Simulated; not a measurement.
# Zn2GaS4, r2SCAN: a self-consistent calculation at fixed positions

Program: an electronic-structure code (development build), plane waves with its own PAW datasets. The cell is a crystal's, with a point defect. It was generated, and needn't be a real material.

## Input

Lengths are in Å, energies in eV and positions fractional. Keys for the starting density, mixing and convergence are left out.

```yaml
crystal:
  lattice:
    - [0.057348, 5.270081, 0.00225]
    - [5.270938, 0.057348, 0.036078]
    - [2.628528, 2.661493, -5.314033]
  atoms:
    - { symbol: Zn, position: [0.704834, 0.213151, 0.529654] }
    - { symbol: Zn, position: [0.231385, 0.76575, 0.541728] }
    - { symbol: Ga, position: [0.998481, 0.997654, 0.02419] }
    - { symbol: S, position: [0.610239, 0.61965, 0.27613] }
    - { symbol: S, position: [0.369661, 0.904113, 0.753098] }
    - { symbol: S, position: [0.080053, 0.169125, 0.249951] }
    - { symbol: S, position: [0.873815, 0.405096, 0.743899] }
kpoints:
  mp_grid: { grid: [4, 4, 4], shift: [0.0, 0.0, 0.0] }
magnetization:
  spin_polarized: false
scf:
  occupations: { method: methfessel_paxton, width: 0.1335 }
  lower_state_search: "off"
hamiltonian:
  pseudopotentials: { kind: paw }
  xc: r2scan
basis:
  ecutwfc: 500
```

## Result

- Free energy: -14068.3976 eV per cell, -2009.7711 eV per atom (its zero depends on the PAW datasets)
- Energy extrapolated to zero smearing: -14068.3973 eV per cell
- Valence electrons: 61
- k-points at the start of the run: 36
- Spin: not polarised

Electrons near each atom are the smooth valence density's integral over a sphere (radii in Å: Zn 1.40, Ga 1.40, S 1.32). The spheres may overlap, only waves up to 11 Å⁻¹ are summed, and the values aren't ionic charges.

| Atom | Electrons |
|---|---|
| Zn 1 | 11.98 |
| Zn 2 | 11.56 |
| Ga 3 | 12.27 |
| S 4 | 5.31 |
| S 5 | 5.71 |
| S 6 | 5.46 |
| S 7 | 5.31 |

Long-wave Fourier components of the smooth valence density, as its integral over the cell times exp(-iG·r), in electrons:

| h k l | d, Å | Re | Im |
|---|---|---|---|
| 0 0 1 | 5.333 | -10.1 | 2.95 |
| 0 1 0 | 4.750 | 13.0 | -0.46 |
| 1 0 0 | 4.725 | 9.67 | 0.37 |
| 1 0 1 | 4.723 | 14.2 | -2.66 |
| 0 1 1 | 4.699 | 6.46 | -0.21 |
| 1 1 1 | 3.767 | -7.94 | -3.07 |
| 1 -1 0 | 3.686 | -8.65 | -1.85 |
| 1 1 0 | 3.092 | 24.6 | -6.38 |
| 1 1 2 | 3.062 | 25.9 | 5.38 |
| 1 -1 1 | 3.045 | 28.2 | -13.2 |
| 1 -1 -1 | 3.020 | 21.6 | 17.3 |
| 0 1 -1 | 2.966 | 7.66 | 0.06 |
| 1 0 -1 | 2.948 | 9.14 | 1.67 |
| 1 0 2 | 2.946 | 5.11 | -2.96 |

This state isn't known to be the ground state.
